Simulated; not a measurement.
# LiIrF6, r2SCAN: a self-consistent calculation at fixed positions

Program: an electronic-structure code (development build), plane waves with its own PAW datasets. The cell is strained, with displaced atoms. It was generated, and needn't be a real material.

## Input

Lengths are in Å, energies in eV and positions fractional. Keys for the starting density, mixing and convergence are left out.

```yaml
crystal:
  lattice:
    - [2.4876, 4.353014, -0.022497]
    - [-2.525198, 4.374721, 0.006382]
    - [-2.53858, 1.457124, 4.581976]
  atoms:
    - { symbol: Li, position: [0.453692, 0.01091, 0.486702] }
    - { symbol: Ir, position: [0.025377, 0.937196, 0.007658] }
    - { symbol: F, position: [0.210722, 0.173959, 0.722108] }
    - { symbol: F, position: [0.679512, 0.450318, 0.80518] }
    - { symbol: F, position: [0.901183, 0.865811, 0.764328] }
    - { symbol: F, position: [0.797767, 0.90534, 0.186958] }
    - { symbol: F, position: [0.38448, 0.54598, 0.208588] }
    - { symbol: F, position: [0.151283, 0.105984, 0.241076] }
kpoints:
  mp_grid: { grid: [5, 5, 4], shift: [0.0, 0.5, 0.5] }
magnetization:
  spin_polarized: false
scf:
  occupations: { method: cold, width: 0.0669 }
  lower_state_search: "off"
hamiltonian:
  pseudopotentials: { kind: paw }
  xc: r2scan
basis:
  ecutwfc: 500
```

## Result

- Free energy: -17005.1076 eV per cell, -2125.6385 eV per atom (its zero depends on the PAW datasets)
- Energy extrapolated to zero smearing: -17005.1077 eV per cell
- Valence electrons: 62
- k-points at the start of the run: 50
- Spin: not polarised

Electrons near each atom are the smooth valence density's integral over a sphere (radii in Å: Li 1.40, Ir 1.40, F 0.96). The spheres may overlap, only waves up to 11 Å⁻¹ are summed, and the values aren't ionic charges.

| Atom | Electrons |
|---|---|
| Li 1 | 3.61 |
| Ir 2 | 19.07 |
| F 3 | 6.72 |
| F 4 | 6.76 |
| F 5 | 6.91 |
| F 6 | 7.22 |
| F 7 | 6.96 |
| F 8 | 6.75 |

Long-wave Fourier components of the smooth valence density, as the integral over the cell of the density times exp(-iG·r), in electrons:

| h k l | d, Å | Re | Im |
|---|---|---|---|
| 0 0 1 | 4.570 | 16.6 | -0.37 |
| 0 1 1 | 4.167 | 11.5 | 3.78 |
| 1 1 0 | 4.163 | 13.5 | 1.92 |
| 1 0 0 | 4.115 | 14.7 | -2.74 |
| 1 0 -1 | 3.681 | 18.6 | 0.23 |
| 1 1 1 | 3.675 | 19.5 | 1.68 |
| 0 1 0 | 3.667 | 17.3 | 2.68 |
| 0 1 2 | 2.706 | 6.56 | 0.02 |
| 1 1 -1 | 2.700 | 9.36 | 7.54 |
| 1 0 1 | 2.672 | 3.78 | 4.96 |
| 1 2 1 | 2.526 | -4.72 | 5.97 |
| 2 1 0 | 2.507 | -6.06 | 5.99 |
| 1 -1 -1 | 2.506 | -1.26 | -2.22 |
| 1 0 -2 | 2.329 | 5.35 | 1.56 |

This state isn't known to be the ground state.
